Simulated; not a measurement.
# Cl6Sc2, PBE: a self-consistent calculation at fixed positions

Program: an electronic-structure code (development build), plane waves with its own PAW datasets. The cell is strained, with displaced atoms. It was generated, and needn't be a real material.

## Input

Lengths are in Å, energies in eV and positions fractional. Keys for the starting density, mixing and convergence are left out.

```yaml
crystal:
  lattice:
    - [2.998985, 5.302172, 0.03898]
    - [-3.15846, 5.394244, 0.073731]
    - [0.020896, -3.50506, 5.682413]
  atoms:
    - { symbol: Cl, position: [0.104879, 0.425461, 0.259973] }
    - { symbol: Cl, position: [0.731988, 0.102815, 0.251841] }
    - { symbol: Cl, position: [0.405154, 0.750167, 0.226467] }
    - { symbol: Cl, position: [0.897987, 0.589012, 0.731531] }
    - { symbol: Cl, position: [0.262187, 0.919248, 0.756769] }
    - { symbol: Cl, position: [0.57105, 0.250275, 0.752215] }
    - { symbol: Sc, position: [0.315812, 0.317252, 0.977196] }
    - { symbol: Sc, position: [0.657499, 0.674646, 0.998632] }
kpoints:
  mp_grid: { grid: [4, 4, 3], shift: [0.5, 0.0, 0.0] }
magnetization:
  spin_polarized: false
scf:
  occupations: { method: fermi_dirac }
  lower_state_search: "off"
hamiltonian:
  pseudopotentials: { kind: paw }
  xc: pbe
basis:
  ecutwfc: 420
```

## Result

- Free energy: -10764.9455 eV per cell, -1345.6182 eV per atom (its zero depends on the PAW datasets)
- Energy extrapolated to zero smearing: -10764.9455 eV per cell
- Valence electrons: 64
- k-points at the start of the run: 24
- Spin: not polarised

Electrons near each atom are the smooth valence density's integral over a sphere (radii in Å: Cl 1.28, Sc 1.40). The spheres may overlap, only waves up to 11 Å⁻¹ are summed, and the values aren't ionic charges.

| Atom | Electrons |
|---|---|
| Cl 1 | 6.25 |
| Cl 2 | 6.23 |
| Cl 3 | 6.26 |
| Cl 4 | 6.24 |
| Cl 5 | 6.30 |
| Cl 6 | 6.26 |
| Sc 7 | 9.70 |
| Sc 8 | 9.59 |

Long-wave Fourier components of the smooth valence density, as the integral over the cell of the density times exp(-iG·r), in electrons:

| h k l | d, Å | Re | Im |
|---|---|---|---|
| 0 0 1 | 5.719 | 17.9 | 1.33 |
| 0 1 0 | 5.184 | -7.82 | -0.43 |
| 1 1 -1 | 5.074 | -9.22 | 0.09 |
| 1 0 0 | 5.037 | -9.92 | -1.47 |
| 1 1 0 | 4.580 | -9.80 | -0.30 |
| 0 1 -1 | 4.532 | -6.60 | 0.46 |
| 1 0 -1 | 4.487 | -9.00 | -0.73 |
| 0 1 1 | 3.393 | -4.57 | 0.47 |
| 1 0 1 | 3.328 | -7.48 | -1.75 |
| 1 1 -2 | 3.312 | -5.02 | -0.43 |
| 1 2 -1 | 3.124 | 2.82 | 1.49 |
| 1 -1 0 | 3.078 | 1.71 | -0.02 |
| 2 1 -1 | 3.045 | 1.02 | 1.60 |
| 1 1 1 | 2.915 | -5.65 | -2.73 |

This state isn't known to be the ground state.
